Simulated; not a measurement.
# Mn2K2P2Au2La2H4, PBE: a self-consistent calculation at fixed positions

Program: an electronic-structure code (development build), plane waves with its own PAW datasets. The cell is a stack of two films. It was generated, and needn't be a real material.

## Input

Lengths are in Å, energies in eV and positions fractional. Keys for the starting density, mixing and convergence are left out.

```yaml
crystal:
  lattice:
    - [4.33084, -0.033896, -0.00166]
    - [0.065228, -8.334019, -0.080221]
    - [-0.00372, 0.093456, 9.842287]
  atoms:
    - { symbol: Mn, position: [0.855692, 0.632025, 0.208845] }
    - { symbol: Mn, position: [0.310668, 0.496145, 0.363902] }
    - { symbol: K, position: [0.778658, 0.217175, 0.251429] }
    - { symbol: K, position: [0.289074, 0.885173, 0.336777] }
    - { symbol: P, position: [0.799746, 0.872974, 0.0378] }
    - { symbol: P, position: [0.321258, 0.482755, 0.08205] }
    - { symbol: Au, position: [0.182262, 0.084474, 0.600186] }
    - { symbol: Au, position: [0.661044, 0.621186, 0.624586] }
    - { symbol: La, position: [0.666743, 0.094581, 0.786639] }
    - { symbol: La, position: [0.659515, 0.609682, 0.884661] }
    - { symbol: H, position: [0.653598, 0.276658, 0.515432] }
    - { symbol: H, position: [0.170488, 0.787358, 0.703882] }
    - { symbol: H, position: [0.123138, 0.413937, 0.711394] }
    - { symbol: H, position: [0.685226, 0.913922, 0.511956] }
kpoints:
  mp_grid: { grid: [4, 2, 2], shift: [0.0, 0.0, 0.5] }
magnetization:
  spin_polarized: false
scf:
  occupations: { method: fermi_dirac }
  lower_state_search: "off"
hamiltonian:
  pseudopotentials: { kind: paw }
  xc: pbe
basis:
  ecutwfc: 420
```

## Result

- Free energy: -51237.7007 eV per cell, -3659.8358 eV per atom (its zero depends on the PAW datasets)
- Energy extrapolated to zero smearing: -51237.4317 eV per cell
- Valence electrons: 122
- k-points at the start of the run: 8
- Spin: not polarised

Electrons near each atom are the smooth valence density's integral over a sphere (radii in Å: Mn 1.40, K 1.40, P 1.39, Au 1.40, La 1.40, H 0.66). The spheres may overlap, only waves up to 11 Å⁻¹ are summed, and the values aren't ionic charges.

| Atom | Electrons |
|---|---|
| Mn 1 | 14.01 |
| Mn 2 | 13.86 |
| K 3 | 7.84 |
| K 4 | 7.88 |
| P 5 | 4.30 |
| P 6 | 4.29 |
| Au 7 | 17.80 |
| Au 8 | 17.72 |
| La 9 | 8.14 |
| La 10 | 8.37 |
| H 11 | 0.51 |
| H 12 | 0.49 |
| H 13 | 0.50 |
| H 14 | 0.53 |

Long-wave Fourier components of the smooth valence density, as its integral over the cell times exp(-iG·r), in electrons:

| h k l | d, Å | Re | Im |
|---|---|---|---|
| 0 0 1 | 9.841 | -22.2 | -2.09 |
| 0 1 0 | 8.332 | -14.3 | 14.4 |
| 0 1 -1 | 6.420 | -8.39 | -11.3 |
| 0 1 1 | 6.300 | 0.25 | 20.7 |
| 0 0 2 | 4.920 | -18.4 | -14.1 |
| 1 0 0 | 4.330 | -5.93 | 8.68 |
| 0 1 -2 | 4.273 | 3.20 | 5.09 |
| 0 1 2 | 4.202 | 8.14 | -6.94 |
| 0 2 0 | 4.166 | 19.5 | -40.8 |
| 1 0 -1 | 3.964 | 10.2 | 27.7 |
| 1 0 1 | 3.963 | -3.19 | 9.72 |
| 1 1 0 | 3.867 | -3.67 | -16.7 |
| 0 2 -1 | 3.863 | -27.7 | 7.30 |
| 1 -1 0 | 3.818 | 23.9 | -8.71 |

This state isn't known to be the ground state.
